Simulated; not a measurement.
# Au4I2Bi2Sr2, PBE: a self-consistent calculation at fixed positions

Program: an electronic-structure code (development build), plane waves with its own PAW datasets. The cell is a known structure type with other elements put in, at an estimated volume. It was generated, and needn't be a real material.

## Input

Lengths are in Å, energies in eV and positions fractional. Keys for the starting density, mixing and convergence are left out.

```yaml
crystal:
  lattice:
    - [6.266603, 0.0, 0.0]
    - [3.133302, -7.263177, 0.0]
    - [0.0, 0.0, -6.030409]
  atoms:
    - { symbol: Au, position: [0.251, 0.0, 0.0] }
    - { symbol: Au, position: [0.749, 0.0, 0.5] }
    - { symbol: Au, position: [0.749, 0.0, 0.0] }
    - { symbol: Au, position: [0.251, 0.0, 0.5] }
    - { symbol: I, position: [0.748, 0.504, 0.75] }
    - { symbol: I, position: [0.252, 0.496, 0.25] }
    - { symbol: Bi, position: [0.0689, 0.8622, 0.75] }
    - { symbol: Bi, position: [0.9311, 0.1378, 0.25] }
    - { symbol: Sr, position: [0.3971, 0.2058, 0.75] }
    - { symbol: Sr, position: [0.6029, 0.7942, 0.25] }
kpoints:
  mp_grid: { grid: [3, 3, 3], shift: [0.0, 0.0, 0.5] }
magnetization:
  spin_polarized: false
scf:
  occupations: { method: cold, width: 0.0408 }
  lower_state_search: "off"
hamiltonian:
  pseudopotentials: { kind: paw }
  xc: pbe
basis:
  ecutwfc: 420
```

## Result

- Free energy: -99497.2017 eV per cell, -9949.7202 eV per atom (its zero depends on the PAW datasets)
- Energy extrapolated to zero smearing: -99497.2005 eV per cell
- Valence electrons: 160
- k-points at the start of the run: 8
- Spin: not polarised

Electrons near each atom are the smooth valence density's integral over a sphere (radii in Å: Au 1.40, I 1.40, Bi 1.40, Sr 1.40). The spheres may overlap, only waves up to 11 Å⁻¹ are summed, and the values aren't ionic charges.

| Atom | Electrons |
|---|---|
| Au 1 | 18.41 |
| Au 2 | 18.41 |
| Au 3 | 18.41 |
| Au 4 | 18.41 |
| I 5 | 15.09 |
| I 6 | 15.09 |
| Bi 7 | 13.57 |
| Bi 8 | 13.57 |
| Sr 9 | 8.41 |
| Sr 10 | 8.41 |

Long-wave Fourier components of the smooth valence density, as its integral over the cell times exp(-iG·r), in electrons:

| h k l | d, Å | Re | Im |
|---|---|---|---|
| 0 1 0 | 7.263 | 60.3 | 0.00 |
| 1 0 0 | 5.754 | 9.03 | 0.00 |
| 1 1 0 | 5.754 | 9.03 | 0.00 |
| 0 1 1 | 4.640 | -4.51 | 0.00 |
| 0 1 -1 | 4.640 | 4.51 | 0.00 |
| 1 0 1 | 4.163 | -9.24 | 0.00 |
| 1 0 -1 | 4.163 | 9.24 | 0.00 |
| 1 1 1 | 4.163 | 9.24 | 0.00 |
| 1 1 -1 | 4.163 | -9.24 | 0.00 |
| 1 -1 0 | 3.832 | 9.87 | 0.00 |
| 1 2 0 | 3.832 | 9.87 | 0.00 |
| 0 2 0 | 3.632 | 65.1 | 0.00 |
| 1 -1 1 | 3.234 | 47.3 | 0.00 |
| 1 -1 -1 | 3.234 | -47.3 | 0.00 |

This state isn't known to be the ground state.
